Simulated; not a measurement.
# Cs3AlF6, r2SCAN: a self-consistent calculation at fixed positions

Program: an electronic-structure code (development build), plane waves with its own PAW datasets. The cell matches entry 7713192 of the Crystallography Open Database, at 1.045 times its volume per atom.

## Input

Lengths are in Å, energies in eV and positions fractional. Keys for the starting density, mixing and convergence are left out.

```yaml
crystal:
  lattice:
    - [0.0, 4.740046, 4.740046]
    - [4.740046, 0.0, 4.740046]
    - [4.740046, 4.740046, 0.0]
  atoms:
    - { symbol: Cs, position: [0.25, 0.25, 0.25] }
    - { symbol: Cs, position: [0.75, 0.75, 0.75] }
    - { symbol: Cs, position: [0.0, 0.0, 0.0] }
    - { symbol: Al, position: [0.5, 0.5, 0.5] }
    - { symbol: F, position: [0.3076, 0.6924, 0.3076] }
    - { symbol: F, position: [0.3076, 0.6924, 0.6924] }
    - { symbol: F, position: [0.6924, 0.3076, 0.6924] }
    - { symbol: F, position: [0.6924, 0.3076, 0.3076] }
    - { symbol: F, position: [0.3076, 0.3076, 0.6924] }
    - { symbol: F, position: [0.6924, 0.6924, 0.3076] }
kpoints:
  mp_grid: { grid: [4, 4, 4], shift: [0.0, 0.0, 0.0] }
magnetization:
  spin_polarized: false
scf:
  occupations: { method: fermi_dirac }
  lower_state_search: "off"
hamiltonian:
  pseudopotentials: { kind: paw }
  xc: r2scan
basis:
  ecutwfc: 500
```

## Result

- Free energy: -22473.3030 eV per cell, -2247.3303 eV per atom (its zero depends on the PAW datasets)
- Energy extrapolated to zero smearing: -22473.3030 eV per cell
- Valence electrons: 72
- k-points at the start of the run: 8
- Spin: not polarised

Electrons near each atom are the smooth valence density's integral over a sphere (radii in Å: Cs 1.40, Al 1.40, F 0.96). The spheres may overlap, only waves up to 11 Å⁻¹ are summed, and the values aren't ionic charges.

| Atom | Electrons |
|---|---|
| Cs 1 | 6.67 |
| Cs 2 | 6.67 |
| Cs 3 | 6.71 |
| Al 4 | 4.44 |
| F 5 | 6.77 |
| F 6 | 6.77 |
| F 7 | 6.77 |
| F 8 | 6.77 |
| F 9 | 6.77 |
| F 10 | 6.77 |

Long-wave Fourier components of the smooth valence density, as its integral over the cell times exp(-iG·r), in electrons:

| h k l | d, Å | Re | Im |
|---|---|---|---|
| 0 0 1 | 5.473 | -9.58 | 0.00 |
| 0 1 0 | 5.473 | -9.58 | 0.00 |
| 1 0 0 | 5.473 | -9.58 | 0.00 |
| 1 1 1 | 5.473 | -9.58 | 0.00 |
| 0 1 1 | 4.740 | 12.1 | 0.00 |
| 1 0 1 | 4.740 | 12.1 | 0.00 |
| 1 1 0 | 4.740 | 12.1 | 0.00 |
| 0 1 -1 | 3.352 | 5.65 | 0.00 |
| 1 0 -1 | 3.352 | 5.65 | 0.00 |
| 1 1 2 | 3.352 | 5.65 | 0.00 |
| 1 2 1 | 3.352 | 5.65 | 0.00 |
| 1 -1 0 | 3.352 | 5.65 | 0.00 |
| 2 1 1 | 3.352 | 5.65 | 0.00 |
| 0 1 2 | 2.858 | 4.36 | 0.00 |

This state isn't known to be the ground state.
